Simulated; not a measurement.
# Cs2Mn2O6, r2SCAN: a self-consistent calculation at fixed positions

Program: an electronic-structure code (development build), plane waves with its own PAW datasets. The cell is a known structure type with other elements put in, at an estimated volume. It was generated, and needn't be a real material.

## Input

Lengths are in Å, energies in eV and positions fractional. Keys for the starting density, mixing and convergence are left out.

```yaml
crystal:
  lattice:
    - [4.02097569, 4.02097569, 0.0]
    - [4.02097569, -4.02097569, 0.0]
    - [0.0, 0.0, 4.32837078]
  atoms:
    - { symbol: Cs, position: [0.0, 0.0, 0.0] }
    - { symbol: Cs, position: [0.5, 0.5, 0.0] }
    - { symbol: Mn, position: [0.0, 0.5, 0.5251], spin: -2.84 }
    - { symbol: Mn, position: [0.5, 0.0, 0.5251], spin: -2.84 }
    - { symbol: O, position: [0.0, 0.5, 0.9509] }
    - { symbol: O, position: [0.5, 0.0, 0.9509] }
    - { symbol: O, position: [0.25, 0.25, 0.4742] }
    - { symbol: O, position: [0.75, 0.75, 0.4742] }
    - { symbol: O, position: [0.25, 0.75, 0.4742] }
    - { symbol: O, position: [0.75, 0.25, 0.4742] }
kpoints:
  mp_grid: { grid: [3, 3, 4], shift: [0.0, 0.0, 0.0] }
magnetization:
  spin_polarized: true
scf:
  occupations: { method: gaussian, width: 0.0415 }
  lower_state_search: "off"
hamiltonian:
  pseudopotentials: { kind: paw }
  xc: r2scan
basis:
  ecutwfc: 500
```

## Result

- Free energy: -22587.9366 eV per cell, -2258.7937 eV per atom (its zero depends on the PAW datasets)
- Valence electrons: 84
- Spin: collinear
- Total spin moment of the cell: about -4.0 μB

Electrons near each atom are the smooth valence density's integral over a sphere (radii in Å: Cs 1.40, Mn 1.40, O 0.95). The spheres may overlap, only waves up to 11 Å⁻¹ are summed, and the values aren't ionic charges. The spin moments are the program's own, from other spheres that don't overlap.

| Atom | Electrons | Spin moment, μB |
|---|---|---|
| Cs 1 | 6.77 | 0.10 |
| Cs 2 | 6.77 | 0.10 |
| Mn 3 | 14.73 | -2.71 |
| Mn 4 | 14.73 | -2.71 |
| O 5 | 5.55 | 0.28 |
| O 6 | 5.55 | 0.28 |
| O 7 | 5.55 | 0.36 |
| O 8 | 5.55 | 0.36 |
| O 9 | 5.55 | 0.36 |
| O 10 | 5.55 | 0.36 |

Long-wave Fourier components of the smooth valence density, as its integral over the cell times exp(-iG·r), in electrons:

| h k l | d, Å | Re | Im |
|---|---|---|---|
| 0 0 1 | 4.328 | -24.1 | 3.68 |
| 1 1 0 | 4.021 | -24.0 | 0.00 |
| 1 -1 0 | 4.021 | -24.0 | 0.00 |
| 1 1 1 | 2.946 | 17.1 | -5.95 |
| 1 1 -1 | 2.946 | 17.1 | 5.95 |
| 1 -1 1 | 2.946 | 17.1 | -5.95 |
| 1 -1 -1 | 2.946 | 17.1 | 5.95 |
| 0 2 0 | 2.843 | 16.2 | 0.00 |
| 2 0 0 | 2.843 | 16.2 | 0.00 |
| 0 2 1 | 2.376 | 7.41 | 7.46 |
| 0 2 -1 | 2.376 | 7.41 | -7.46 |
| 2 0 1 | 2.376 | 7.41 | 7.46 |
| 2 0 -1 | 2.376 | 7.41 | -7.46 |
| 0 0 2 | 2.164 | 35.1 | 3.09 |

This state isn't known to be the ground state.
